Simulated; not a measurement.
# Rh4Mg4Pr4, PBE: a self-consistent calculation at fixed positions

Program: an electronic-structure code (development build), plane waves with its own PAW datasets. The cell matches entry 1536907 of the Crystallography Open Database, at 1.040 times its volume per atom.

## Input

Lengths are in Å, energies in eV and positions fractional. Keys for the starting density, mixing and convergence are left out.

```yaml
crystal:
  lattice:
    - [7.310037, 0.0, 0.0]
    - [0.0, 4.213892, 0.0]
    - [0.0, 0.0, 8.807762]
  atoms:
    - { symbol: Rh, position: [0.2516, 0.25, 0.3715] }
    - { symbol: Rh, position: [0.2484, 0.75, 0.8715] }
    - { symbol: Rh, position: [0.7516, 0.25, 0.1285] }
    - { symbol: Rh, position: [0.7484, 0.75, 0.6285] }
    - { symbol: Mg, position: [0.1349, 0.25, 0.0564] }
    - { symbol: Mg, position: [0.3651, 0.75, 0.5564] }
    - { symbol: Mg, position: [0.6349, 0.25, 0.4436] }
    - { symbol: Mg, position: [0.8651, 0.75, 0.9436] }
    - { symbol: Pr, position: [0.0366, 0.25, 0.6788] }
    - { symbol: Pr, position: [0.4634, 0.75, 0.1788] }
    - { symbol: Pr, position: [0.5366, 0.25, 0.8212] }
    - { symbol: Pr, position: [0.9634, 0.75, 0.3212] }
kpoints:
  mp_grid: { grid: [3, 4, 2], shift: [0.0, 0.0, 0.0] }
magnetization:
  spin_polarized: false
scf:
  occupations: { method: fermi_dirac }
  lower_state_search: "off"
hamiltonian:
  pseudopotentials: { kind: paw }
  xc: pbe
basis:
  ecutwfc: 420
```

## Result

- Free energy: -61049.8748 eV per cell, -5087.4896 eV per atom (its zero depends on the PAW datasets)
- Energy extrapolated to zero smearing: -61048.9723 eV per cell
- Valence electrons: 160
- k-points at the start of the run: 12
- Spin: not polarised

Electrons near each atom are the smooth valence density's integral over a sphere (radii in Å: Rh 1.40, Mg 1.40, Pr 1.40). The spheres may overlap, only waves up to 11 Å⁻¹ are summed, and the values aren't ionic charges.

| Atom | Electrons |
|---|---|
| Rh 1 | 16.19 |
| Rh 2 | 16.19 |
| Rh 3 | 16.19 |
| Rh 4 | 16.19 |
| Mg 5 | 9.05 |
| Mg 6 | 9.05 |
| Mg 7 | 9.05 |
| Mg 8 | 9.05 |
| Pr 9 | 10.42 |
| Pr 10 | 10.42 |
| Pr 11 | 10.42 |
| Pr 12 | 10.42 |

Long-wave Fourier components of the smooth valence density, as its integral over the cell times exp(-iG·r), in electrons:

| h k l | d, Å | Re | Im |
|---|---|---|---|
| 1 0 1 | 5.625 | 5.64 | 0.00 |
| 1 0 -1 | 5.625 | 5.64 | 0.00 |
| 0 0 2 | 4.404 | 1.47 | 0.00 |
| 0 1 1 | 3.801 | -20.9 | 0.00 |
| 0 1 -1 | 3.801 | 20.9 | 0.00 |
| 1 0 2 | 3.772 | 30.0 | 0.00 |
| 1 0 -2 | 3.772 | -30.0 | 0.00 |
| 2 0 0 | 3.655 | -28.0 | 0.00 |
| 2 0 1 | 3.376 | 0.74 | 0.00 |
| 2 0 -1 | 3.376 | -0.74 | 0.00 |
| 1 1 1 | 3.373 | 14.0 | 0.00 |
| 1 1 -1 | 3.373 | 14.0 | 0.00 |
| 1 -1 1 | 3.373 | -14.0 | 0.00 |
| 1 -1 -1 | 3.373 | -14.0 | 0.00 |

This state isn't known to be the ground state.
